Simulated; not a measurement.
# Ag2Hg2As2S6, r2SCAN: a self-consistent calculation at fixed positions

Program: an electronic-structure code (development build), plane waves with its own PAW datasets. The cell matches entry 9000870 of the Crystallography Open Database, at 0.976 times its volume per atom.

## Input

Lengths are in Å, energies in eV and positions fractional. Keys for the starting density, mixing and convergence are left out.

```yaml
crystal:
  lattice:
    - [-7.670442, 0.0, 0.0]
    - [-1.400887, -5.597578, 2.982435]
    - [-1.400887, 5.597578, 2.982435]
  atoms:
    - { symbol: Ag, position: [0.75, 0.9779, 0.0221] }
    - { symbol: Ag, position: [0.25, 0.0221, 0.9779] }
    - { symbol: Hg, position: [0.2109, 0.7083, 0.3415] }
    - { symbol: Hg, position: [0.7109, 0.3415, 0.7083] }
    - { symbol: As, position: [0.7126, 0.6672, 0.3718] }
    - { symbol: As, position: [0.2126, 0.3718, 0.6672] }
    - { symbol: S, position: [0.5786, 0.4229, 0.4407] }
    - { symbol: S, position: [0.0786, 0.4407, 0.4229] }
    - { symbol: S, position: [0.0172, 0.1856, 0.7538] }
    - { symbol: S, position: [0.5172, 0.7538, 0.1856] }
    - { symbol: S, position: [0.5631, 0.0225, 0.7669] }
    - { symbol: S, position: [0.0631, 0.7669, 0.0225] }
kpoints:
  mp_grid: { grid: [3, 4, 4], shift: [0.5, 0.5, 0.5] }
magnetization:
  spin_polarized: false
scf:
  occupations: { method: fermi_dirac, width: 0.0369 }
  lower_state_search: "off"
hamiltonian:
  pseudopotentials: { kind: paw }
  xc: r2scan
basis:
  ecutwfc: 500
```

## Result

- Free energy: -58029.7378 eV per cell, -4835.8115 eV per atom (its zero depends on the PAW datasets)
- Energy extrapolated to zero smearing: -58029.7378 eV per cell
- Valence electrons: 144
- k-points at the start of the run: 16
- Spin: not polarised

Electrons near each atom are the smooth valence density's integral over a sphere (radii in Å: Ag 1.40, Hg 1.40, As 1.40, S 1.32). The spheres may overlap, only waves up to 11 Å⁻¹ are summed, and the values aren't ionic charges.

| Atom | Electrons |
|---|---|
| Ag 1 | 18.04 |
| Ag 2 | 18.04 |
| Hg 3 | 18.63 |
| Hg 4 | 18.63 |
| As 5 | 14.20 |
| As 6 | 14.20 |
| S 7 | 5.44 |
| S 8 | 5.44 |
| S 9 | 5.39 |
| S 10 | 5.39 |
| S 11 | 5.43 |
| S 12 | 5.43 |

Long-wave Fourier components of the smooth valence density, as its integral over the cell times exp(-iG·r), in electrons:

| h k l | d, Å | Re | Im |
|---|---|---|---|
| 0 1 -1 | 5.598 | 2.28 | 0.00 |
| 0 0 1 | 5.264 | 2.39 | 4.49 |
| 0 1 0 | 5.264 | 2.39 | 4.49 |
| 1 0 1 | 5.249 | -4.77 | 1.59 |
| 1 1 0 | 5.249 | 4.77 | -1.59 |
| 1 1 -1 | 4.358 | -6.31 | 2.99 |
| 1 -1 1 | 4.358 | 6.31 | -2.99 |
| 1 0 -1 | 3.595 | 6.04 | 0.42 |
| 1 -1 0 | 3.595 | -6.04 | -0.42 |
| 2 0 1 | 3.580 | -4.30 | 11.1 |
| 2 1 0 | 3.580 | -4.30 | 11.1 |
| 2 0 0 | 3.471 | -57.1 | -34.1 |
| 0 1 -2 | 3.164 | 55.9 | 11.7 |
| 0 2 -1 | 3.164 | 55.9 | -11.7 |

This state isn't known to be the ground state.
